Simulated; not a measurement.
# Tb4Sb4BrH3Ba2, PBE: a self-consistent calculation at fixed positions

Program: an electronic-structure code (development build), plane waves with its own PAW datasets. The cell is a stack of two films. It was generated, and needn't be a real material.

## Input

Lengths are in Å, energies in eV and positions fractional. Keys for the starting density, mixing and convergence are left out.

```yaml
crystal:
  lattice:
    - [4.45991, -0.051212, -0.048746]
    - [2.274305, -3.930018, -0.022814]
    - [-0.25027, -0.009242, 23.327371]
  atoms:
    - { symbol: Tb, position: [0.920082, 0.201376, 0.11555] }
    - { symbol: Tb, position: [0.289877, 0.507186, 0.268635] }
    - { symbol: Tb, position: [0.561068, 0.905897, 0.429994] }
    - { symbol: Tb, position: [0.948991, 0.189857, 0.57945] }
    - { symbol: Sb, position: [0.262518, 0.514642, 0.041299] }
    - { symbol: Sb, position: [0.540589, 0.911814, 0.191731] }
    - { symbol: Sb, position: [0.926386, 0.217782, 0.345331] }
    - { symbol: Sb, position: [0.272395, 0.510682, 0.500144] }
    - { symbol: Br, position: [0.069554, 0.596303, 0.830955] }
    - { symbol: H, position: [0.382581, 0.945193, 0.712135] }
    - { symbol: H, position: [0.751656, 0.245742, 0.953981] }
    - { symbol: H, position: [0.101739, 0.573761, 0.667817] }
    - { symbol: Ba, position: [0.438223, 0.880435, 0.935748] }
    - { symbol: Ba, position: [0.740047, 0.221016, 0.731439] }
kpoints:
  mp_grid: { grid: [5, 5, 1], shift: [0.5, 0.0, 0.5] }
magnetization:
  spin_polarized: false
scf:
  occupations: { method: fermi_dirac }
  lower_state_search: "off"
hamiltonian:
  pseudopotentials: { kind: paw }
  xc: pbe
basis:
  ecutwfc: 420
```

## Result

- Free energy: -80433.9907 eV per cell, -5745.2850 eV per atom (its zero depends on the PAW datasets)
- Energy extrapolated to zero smearing: -80432.2824 eV per cell
- Valence electrons: 166
- k-points at the start of the run: 13
- Spin: not polarised

Electrons near each atom are the smooth valence density's integral over a sphere (radii in Å: Tb 1.40, Sb 1.40, Br 1.40, H 0.66, Ba 1.40). The spheres may overlap, only waves up to 11 Å⁻¹ are summed, and the values aren't ionic charges.

| Atom | Electrons |
|---|---|
| Tb 1 | 16.84 |
| Tb 2 | 16.82 |
| Tb 3 | 16.83 |
| Tb 4 | 16.79 |
| Sb 5 | 13.15 |
| Sb 6 | 13.25 |
| Sb 7 | 13.21 |
| Sb 8 | 13.30 |
| Br 9 | 6.09 |
| H 10 | 0.63 |
| H 11 | 0.61 |
| H 12 | 0.57 |
| Ba 13 | 7.37 |
| Ba 14 | 7.34 |

Long-wave Fourier components of the smooth valence density, as its integral over the cell times exp(-iG·r), in electrons:

| h k l | d, Å | Re | Im |
|---|---|---|---|
| 0 0 1 | 23.323 | -13.7 | -38.4 |
| 0 0 2 | 11.662 | 10.3 | -9.12 |
| 0 0 3 | 7.774 | -10.4 | -4.32 |
| 0 0 4 | 5.831 | 4.56 | -8.99 |
| 0 0 5 | 4.665 | -4.37 | 2.02 |
| 1 1 0 | 3.910 | 10.4 | 0.07 |
| 0 1 0 | 3.904 | -2.04 | -20.1 |
| 0 0 6 | 3.887 | -16.8 | 2.30 |
| 1 1 -1 | 3.868 | 0.34 | -0.94 |
| 0 1 1 | 3.851 | -6.63 | 6.61 |
| 0 1 -1 | 3.849 | -4.79 | 5.96 |
| 1 1 1 | 3.845 | 2.03 | 8.26 |
| 1 0 0 | 3.834 | 4.61 | -10.1 |
| 1 0 -1 | 3.795 | 5.08 | -15.1 |

This state isn't known to be the ground state.
